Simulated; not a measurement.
# In2Tb4, PBE +U: a self-consistent calculation at fixed positions

Program: an electronic-structure code (development build), plane waves with its own PAW datasets. The cell matches entry 1539393 of the Crystallography Open Database, at 1.049 times its volume per atom.

## Input

Lengths are in Å, energies in eV and positions fractional. Keys for the starting density, mixing and convergence are left out.

```yaml
crystal:
  lattice:
    - [5.44595648, 0.0, 0.0]
    - [-2.72297824, 4.71634056, 0.0]
    - [0.0, 0.0, 6.81760597]
  atoms:
    - { symbol: In, position: [0.3333, 0.6667, 0.25] }
    - { symbol: In, position: [0.6666, 0.3333, 0.75] }
    - { symbol: Tb, position: [0.3333, 0.6667, 0.75], spin: 6.0 }
    - { symbol: Tb, position: [0.6666, 0.3333, 0.25], spin: 6.0 }
    - { symbol: Tb, position: [0.0, 0.0, 0.0], spin: 6.0 }
    - { symbol: Tb, position: [0.0, 0.0, 0.5], spin: 6.0 }
kpoints:
  mp_grid: { grid: [4, 4, 3], shift: [0.0, 0.0, 0.0] }
magnetization:
  spin_polarized: true
scf:
  occupations: { method: gaussian, width: 0.0328 }
hamiltonian:
  pseudopotentials: { kind: paw }
  xc: pbe
  hubbard:
    projectors: all-electron-ortho-atomic
    sites: [{ species: Tb, l: f, u_eff: 4.59 }]
basis:
  ecutwfc: 420
```

## Result

- Free energy: -50971.5656 eV per cell, -8495.2609 eV per atom (its zero depends on the PAW datasets)
- Energy extrapolated to zero smearing: -50971.5639 eV per cell
- Valence electrons: 102
- k-points at the start of the run: 26 (the crystal's symmetry wasn't imposed)
- Spin: collinear
- Total spin moment of the cell: about 26.1 μB

Electrons near each atom are the smooth valence density's integral over a sphere (radii in Å: In 1.40, Tb 1.40). The spheres may overlap, only waves up to 11 Å⁻¹ are summed, and the values aren't ionic charges. The spin moments are the program's own, from other spheres that don't overlap.

| Atom | Electrons | Spin moment, μB |
|---|---|---|
| In 1 | 11.54 | -0.06 |
| In 2 | 11.54 | -0.06 |
| Tb 3 | 16.68 | 6.21 |
| Tb 4 | 16.68 | 6.21 |
| Tb 5 | 16.67 | 6.42 |
| Tb 6 | 16.67 | 6.39 |

Long-wave Fourier components of the smooth valence density, as its integral over the cell times exp(-iG·r), in electrons:

| h k l | d, Å | Re | Im |
|---|---|---|---|
| 0 1 0 | 4.716 | 4.72 | 0.00 |
| 1 0 0 | 4.716 | 4.70 | -0.01 |
| 1 -1 0 | 4.716 | 4.70 | -0.01 |
| 0 1 1 | 3.879 | -7.50 | 0.00 |
| 0 1 -1 | 3.879 | 7.51 | 0.00 |
| 1 0 1 | 3.879 | 7.51 | 0.00 |
| 1 0 -1 | 3.879 | -7.50 | 0.00 |
| 1 -1 1 | 3.879 | -7.50 | 0.00 |
| 1 -1 -1 | 3.879 | 7.51 | 0.00 |
| 0 0 2 | 3.409 | -16.9 | 0.00 |
| 0 1 2 | 2.763 | 39.0 | 0.00 |
| 0 1 -2 | 2.763 | 39.0 | 0.00 |
| 1 0 2 | 2.763 | 39.0 | 0.01 |
| 1 0 -2 | 2.763 | 39.0 | 0.01 |

This state isn't known to be the ground state. An open f shell has many self-consistent states, and a run often ends in a higher one.
